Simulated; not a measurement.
# Ca2Al2O10Te, r2SCAN: a self-consistent calculation at fixed positions

Program: an electronic-structure code (development build), plane waves with its own PAW datasets. The cell is a crystal's, with a point defect. It was generated, and needn't be a real material.

## Input

Lengths are in Å, energies in eV and positions fractional. Keys for the starting density, mixing and convergence are left out.

```yaml
crystal:
  lattice:
    - [4.46408, 3.122403, 0.043474]
    - [4.500355, -3.172432, -0.06814]
    - [3.219449, -0.135506, -6.652381]
  atoms:
    - { symbol: Ca, position: [0.565787, 0.458656, 0.739815] }
    - { symbol: Ca, position: [0.462755, 0.530185, 0.261374] }
    - { symbol: Al, position: [0.99432, 0.011553, 0.004602] }
    - { symbol: Al, position: [0.014173, 0.988173, 0.497867] }
    - { symbol: O, position: [0.928307, 0.072786, 0.759444] }
    - { symbol: O, position: [0.018022, 0.946409, 0.270025] }
    - { symbol: O, position: [0.728779, 0.320276, 0.017308] }
    - { symbol: O, position: [0.709804, 0.249546, 0.477555] }
    - { symbol: O, position: [0.287345, 0.654352, 0.976225] }
    - { symbol: O, position: [0.305326, 0.694408, 0.521761] }
    - { symbol: O, position: [0.761505, 0.807728, 0.1076] }
    - { symbol: O, position: [0.19278, 0.249063, 0.389525] }
    - { symbol: O, position: [0.267633, 0.220666, 0.864572] }
    - { symbol: O, position: [0.79093, 0.763521, 0.614576] }
    - { symbol: Te, position: [0.190197, 0.277164, 0.108868] }
kpoints:
  mp_grid: { grid: [4, 4, 3], shift: [0.5, 0.0, 0.0] }
magnetization:
  spin_polarized: false
scf:
  occupations: { method: fermi_dirac }
  lower_state_search: "off"
hamiltonian:
  pseudopotentials: { kind: paw }
  xc: r2scan
basis:
  ecutwfc: 500
```

## Result

- Free energy: -17399.2036 eV per cell, -1159.9469 eV per atom (its zero depends on the PAW datasets)
- Energy extrapolated to zero smearing: -17399.0229 eV per cell
- Valence electrons: 102
- k-points at the start of the run: 24
- Spin: not polarised

Electrons near each atom are the smooth valence density's integral over a sphere (radii in Å: Ca 1.40, Al 1.40, O 0.95, Te 1.40). The spheres may overlap, only waves up to 11 Å⁻¹ are summed, and the values aren't ionic charges.

| Atom | Electrons |
|---|---|
| Ca 1 | 8.92 |
| Ca 2 | 8.79 |
| Al 3 | 4.22 |
| Al 4 | 4.87 |
| O 5 | 5.58 |
| O 6 | 5.78 |
| O 7 | 5.64 |
| O 8 | 5.59 |
| O 9 | 5.65 |
| O 10 | 5.61 |
| O 11 | 5.54 |
| O 12 | 5.71 |
| O 13 | 5.78 |
| O 14 | 5.48 |
| Te 15 | 14.53 |

Long-wave Fourier components of the smooth valence density, as its integral over the cell times exp(-iG·r), in electrons:

| h k l | d, Å | Re | Im |
|---|---|---|---|
| 0 0 1 | 6.640 | 8.56 | -7.60 |
| 1 0 0 | 4.972 | 1.08 | -7.94 |
| 0 1 0 | 4.947 | -8.00 | -14.3 |
| 0 1 1 | 4.689 | -5.31 | -8.89 |
| 1 0 1 | 4.543 | -8.45 | -11.5 |
| 1 1 1 | 4.405 | -10.2 | 4.97 |
| 1 1 0 | 4.029 | 15.8 | 1.36 |
| 1 0 -1 | 3.585 | 11.9 | -2.90 |
| 0 1 -1 | 3.500 | -0.34 | -8.22 |
| 1 1 2 | 3.394 | -3.93 | 12.2 |
| 0 0 2 | 3.320 | 2.05 | -7.30 |
| 0 1 2 | 3.237 | 6.89 | 1.71 |
| 1 -1 0 | 3.146 | 28.8 | 8.89 |
| 1 0 2 | 3.134 | 9.80 | -4.93 |

This state isn't known to be the ground state.
